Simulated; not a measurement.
# PdAg3, a composed functional: a self-consistent calculation at fixed positions

Program: an electronic-structure code (development build), plane waves with its own PAW datasets. The cell is a known structure type with other elements put in, then strained and with its atoms displaced. It was generated, and needn't be a real material.

## Input

Lengths are in Å, energies in eV and positions fractional. Keys for the starting density, mixing and convergence are left out.

```yaml
crystal:
  lattice:
    - [3.966439, 0.000109, -0.002368]
    - [0.000109, 3.96974, 0.008335]
    - [-0.002368, 0.008335, 3.967735]
  atoms:
    - { symbol: Pd, position: [0.022472, 0.990763, 0.989516] }
    - { symbol: Ag, position: [0.988393, 0.514879, 0.495049] }
    - { symbol: Ag, position: [0.515233, 0.005298, 0.498636] }
    - { symbol: Ag, position: [0.52066, 0.507418, 0.969754] }
kpoints:
  mp_grid: { grid: [3, 3, 3], shift: [0, 0, 0] }
magnetization:
  spin_polarized: false
scf:
  occupations: { method: fermi_dirac }
hamiltonian:
  pseudopotentials: { kind: paw }
  xc:
    exchange: hjs_pbesol
    correlation: pbesol
    exx: { coeff: 0.286, omega: 0.209 }
basis:
  ecutwfc: 420
```

## Result

The hybrid ran on the mesh above. Its free energy and density were then corrected to a 5×5×5 mesh, by adding the change that a PBEsol run showed between the two meshes.

- Free energy: -29572.0423 eV per cell, -7393.0106 eV per atom (its zero depends on the PAW datasets)
- Valence electrons: 75
- k-points at the start of the run: 14
- Spin: not polarised

Electrons near each atom are the smooth valence density's integral over a sphere (radii in Å: Pd 1.40, Ag 1.40). The spheres may overlap, only waves up to 11 Å⁻¹ are summed, and the values aren't ionic charges.

| Atom | Electrons |
|---|---|
| Pd 1 | 17.40 |
| Ag 2 | 18.26 |
| Ag 3 | 18.25 |
| Ag 4 | 18.26 |

Long-wave Fourier components of the smooth valence density, as its integral over the cell times exp(-iG·r), in electrons:

| h k l | d, Å | Re | Im |
|---|---|---|---|
| 0 1 0 | 3.970 | -0.85 | 2.40 |
| 0 0 1 | 3.968 | -1.19 | 3.15 |
| 1 0 0 | 3.966 | -0.88 | 2.47 |
| 0 1 1 | 2.812 | -0.95 | -0.81 |
| 1 0 -1 | 2.807 | -0.65 | -0.25 |
| 1 1 0 | 2.806 | -1.08 | -1.24 |
| 1 -1 0 | 2.806 | -1.03 | -4.43 |
| 1 0 1 | 2.804 | -0.95 | -3.85 |
| 0 1 -1 | 2.800 | -0.71 | 1.74 |
| 1 -1 -1 | 2.295 | 37.9 | -4.39 |
| 1 1 1 | 2.293 | 38.6 | -1.10 |
| 1 1 -1 | 2.289 | 37.7 | -6.74 |
| 1 -1 1 | 2.287 | 38.2 | 1.28 |
| 0 2 0 | 1.985 | 32.0 | -2.01 |

This state isn't known to be the ground state.
